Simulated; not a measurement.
# Hf8O15, PBEsol: a self-consistent calculation at fixed positions

Program: an electronic-structure code (development build), plane waves with its own PAW datasets. The cell is a crystal's, with a point defect. It was generated, and needn't be a real material.

## Input

Lengths are in Å, energies in eV and positions fractional. Keys for the starting density, mixing and convergence are left out.

```yaml
crystal:
  lattice:
    - [0.0, 5.11752769, 5.11752769]
    - [5.11752769, 0.0, 5.11752769]
    - [5.11752769, 5.11752769, 0.0]
  atoms:
    - { symbol: Hf, position: [0.002763328, 0.002763328, 0.002763328], spin: 0.24 }
    - { symbol: Hf, position: [0.002763328, 0.002763328, 0.491710016], spin: 0.24 }
    - { symbol: Hf, position: [0.002763328, 0.491710016, 0.002763328], spin: 0.24 }
    - { symbol: Hf, position: [0.0, 0.5, 0.5], spin: 0.6 }
    - { symbol: Hf, position: [0.491710016, 0.002763328, 0.002763328], spin: 0.24 }
    - { symbol: Hf, position: [0.5, 0.0, 0.5], spin: 0.6 }
    - { symbol: Hf, position: [0.5, 0.5, 0.0], spin: 0.6 }
    - { symbol: Hf, position: [0.5, 0.5, 0.5], spin: 0.6 }
    - { symbol: O, position: [0.125, 0.125, 0.125], spin: 0.6 }
    - { symbol: O, position: [0.125, 0.125, 0.625], spin: 0.6 }
    - { symbol: O, position: [0.125, 0.625, 0.125], spin: 0.6 }
    - { symbol: O, position: [0.125, 0.625, 0.625], spin: 0.6 }
    - { symbol: O, position: [0.625, 0.125, 0.125], spin: 0.6 }
    - { symbol: O, position: [0.625, 0.125, 0.625], spin: 0.6 }
    - { symbol: O, position: [0.625, 0.625, 0.125], spin: 0.6 }
    - { symbol: O, position: [0.625, 0.625, 0.625], spin: 0.6 }
    - { symbol: O, position: [0.375, 0.375, 0.375], spin: 0.6 }
    - { symbol: O, position: [0.375, 0.375, 0.875], spin: 0.6 }
    - { symbol: O, position: [0.375, 0.875, 0.375], spin: 0.6 }
    - { symbol: O, position: [0.375, 0.875, 0.875], spin: 0.6 }
    - { symbol: O, position: [0.875, 0.375, 0.375], spin: 0.6 }
    - { symbol: O, position: [0.875, 0.375, 0.875], spin: 0.6 }
    - { symbol: O, position: [0.875, 0.875, 0.375], spin: 0.6 }
kpoints:
  mp_grid: { grid: [3, 3, 3], shift: [0.0, 0.0, 0.0] }
magnetization:
  spin_polarized: true
scf:
  occupations: { method: fermi_dirac, width: 0.0196 }
hamiltonian:
  pseudopotentials: { kind: paw }
  xc: pbesol
basis:
  ecutwfc: 420
total_charge: 1
```

## Result

- Free energy: -133253.1181 eV per cell, -5793.6138 eV per atom (its zero depends on the PAW datasets)
- Valence electrons: 297
- Spin: collinear

Electrons near each atom are the smooth valence density's integral over a sphere (radii in Å: Hf 1.40, O 0.95). The spheres may overlap, only waves up to 11 Å⁻¹ are summed, and the values aren't ionic charges. The spin moments are the program's own, from other spheres that don't overlap.

| Atom | Electrons | Spin moment, μB |
|---|---|---|
| Hf 1 | 23.99 | 0.03 |
| Hf 2 | 23.99 | 0.03 |
| Hf 3 | 23.99 | 0.03 |
| Hf 4 | 24.03 | 0.00 |
| Hf 5 | 23.99 | 0.03 |
| Hf 6 | 24.03 | 0.00 |
| Hf 7 | 24.03 | 0.00 |
| Hf 8 | 24.03 | 0.00 |
| O 9 | 5.79 | 0.04 |
| O 10 | 5.74 | 0.02 |
| O 11 | 5.74 | 0.02 |
| O 12 | 5.74 | 0.02 |
| O 13 | 5.74 | 0.02 |
| O 14 | 5.74 | 0.02 |
| O 15 | 5.74 | 0.02 |
| O 16 | 5.76 | 0.00 |
| O 17 | 5.76 | 0.01 |
| O 18 | 5.77 | 0.00 |
| O 19 | 5.77 | 0.00 |
| O 20 | 5.77 | 0.00 |
| O 21 | 5.77 | 0.00 |
| O 22 | 5.77 | 0.00 |
| O 23 | 5.77 | 0.00 |

Long-wave Fourier components of the smooth valence density, as its integral over the cell times exp(-iG·r), in electrons:

| h k l | d, Å | Re | Im |
|---|---|---|---|
| 0 0 1 | 5.909 | -4.00 | -6.32 |
| 0 1 0 | 5.909 | -4.00 | -6.32 |
| 1 0 0 | 5.909 | -4.00 | -6.32 |
| 1 1 1 | 5.909 | 4.00 | -6.32 |
| 0 1 1 | 5.117 | 0.00 | -8.55 |
| 1 0 1 | 5.117 | 0.00 | -8.55 |
| 1 1 0 | 5.117 | 0.00 | -8.55 |
| 0 1 -1 | 3.619 | -4.90 | 0.00 |
| 1 0 -1 | 3.619 | -4.90 | 0.00 |
| 1 1 2 | 3.619 | 4.90 | 0.00 |
| 1 -1 0 | 3.619 | -4.90 | 0.00 |
| 1 2 1 | 3.619 | 4.90 | 0.00 |
| 2 1 1 | 3.619 | 4.90 | 0.00 |
| 0 1 2 | 3.086 | 3.15 | -3.84 |

This state isn't known to be the ground state.
